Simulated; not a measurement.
# Er4B8C8, PBE: a self-consistent calculation at fixed positions

Program: an electronic-structure code (development build), plane waves with its own PAW datasets. The cell is a slab in vacuum. It was generated, and needn't be a real material.

## Input

Lengths are in Å, energies in eV and positions fractional. Keys for the starting density, mixing and convergence are left out.

```yaml
crystal:
  lattice:
    - [5.484634, 0.0, 0.0]
    - [-0.360974, 6.489323, 0.0]
    - [0.0, 0.0, 22.73585665]
  atoms:
    - { symbol: Er, position: [0.994545, 0.274077, 0.48937673] }
    - { symbol: Er, position: [0.976014, 0.58677, 0.6261412] }
    - { symbol: Er, position: [0.493687, 0.642847, 0.42999796] }
    - { symbol: Er, position: [0.466838, 0.946476, 0.56005377] }
    - { symbol: B, position: [0.368391, 0.032807, 0.44589451] }
    - { symbol: B, position: [0.349836, 0.350879, 0.5736952] }
    - { symbol: B, position: [0.112351, 0.389016, 0.3738588] }
    - { symbol: B, position: [0.109796, 0.696139, 0.5136461] }
    - { symbol: B, position: [0.635811, 0.219854, 0.40874343] }
    - { symbol: B, position: [0.628334, 0.548521, 0.54283057] }
    - { symbol: B, position: [0.862591, 0.88258, 0.47401245] }
    - { symbol: B, position: [0.833862, 0.18591, 0.60403825] }
    - { symbol: C, position: [0.138441, 0.886401, 0.47503562] }
    - { symbol: C, position: [0.130304, 0.196934, 0.60463388] }
    - { symbol: C, position: [0.343211, 0.241843, 0.40590402] }
    - { symbol: C, position: [0.326134, 0.546199, 0.53585978] }
    - { symbol: C, position: [0.822268, 0.369906, 0.37851977] }
    - { symbol: C, position: [0.82531, 0.683597, 0.51190123] }
    - { symbol: C, position: [0.658773, 0.031143, 0.44720983] }
    - { symbol: C, position: [0.626681, 0.333932, 0.57784193] }
kpoints:
  mp_grid: { grid: [4, 3, 1], shift: [0.5, 0.0, 0.0] }
magnetization:
  spin_polarized: false
scf:
  occupations: { method: fermi_dirac }
  lower_state_search: "off"
hamiltonian:
  pseudopotentials: { kind: paw }
  xc: pbe
efield:
  axis: 3
  dipole_correction: true
basis:
  ecutwfc: 420
```

## Result

- Free energy: -51595.6519 eV per cell, -2579.7826 eV per atom (its zero depends on the PAW datasets)
- Energy extrapolated to zero smearing: -51594.5324 eV per cell
- Valence electrons: 144
- k-points at the start of the run: 6
- Spin: not polarised

Electrons near each atom are the smooth valence density's integral over a sphere (radii in Å: Er 1.40, B 1.15, C 1.06). The spheres may overlap, only waves up to 11 Å⁻¹ are summed, and the values aren't ionic charges.

| Atom | Electrons |
|---|---|
| Er 1 | 20.04 |
| Er 2 | 19.99 |
| Er 3 | 19.99 |
| Er 4 | 20.02 |
| B 5 | 3.47 |
| B 6 | 3.71 |
| B 7 | 2.78 |
| B 8 | 3.81 |
| B 9 | 3.77 |
| B 10 | 3.69 |
| B 11 | 3.79 |
| B 12 | 3.03 |
| C 13 | 4.30 |
| C 14 | 3.75 |
| C 15 | 3.91 |
| C 16 | 4.18 |
| C 17 | 3.85 |
| C 18 | 4.35 |
| C 19 | 4.26 |
| C 20 | 4.19 |

Long-wave Fourier components of the smooth valence density, as its integral over the cell times exp(-iG·r), in electrons:

| h k l | d, Å | Re | Im |
|---|---|---|---|
| 0 0 1 | 22.736 | -126 | 10.3 |
| 0 0 2 | 11.368 | 82.2 | -13.6 |
| 0 0 3 | 7.579 | -31.8 | 7.69 |
| 0 1 0 | 6.489 | -15.7 | 1.25 |
| 0 1 1 | 6.240 | 4.67 | -1.82 |
| 0 1 -1 | 6.240 | 15.3 | 0.78 |
| 0 0 4 | 5.684 | -5.06 | 3.66 |
| 0 1 2 | 5.636 | 9.55 | -2.24 |
| 0 1 -2 | 5.636 | -3.13 | -0.67 |
| 1 0 0 | 5.476 | 0.39 | -0.04 |
| 1 0 1 | 5.324 | 2.61 | 13.8 |
| 1 0 -1 | 5.324 | 2.48 | -12.2 |
| 1 0 2 | 4.934 | -8.57 | -19.9 |
| 1 0 -2 | 4.934 | -7.23 | 15.2 |

This state isn't known to be the ground state.
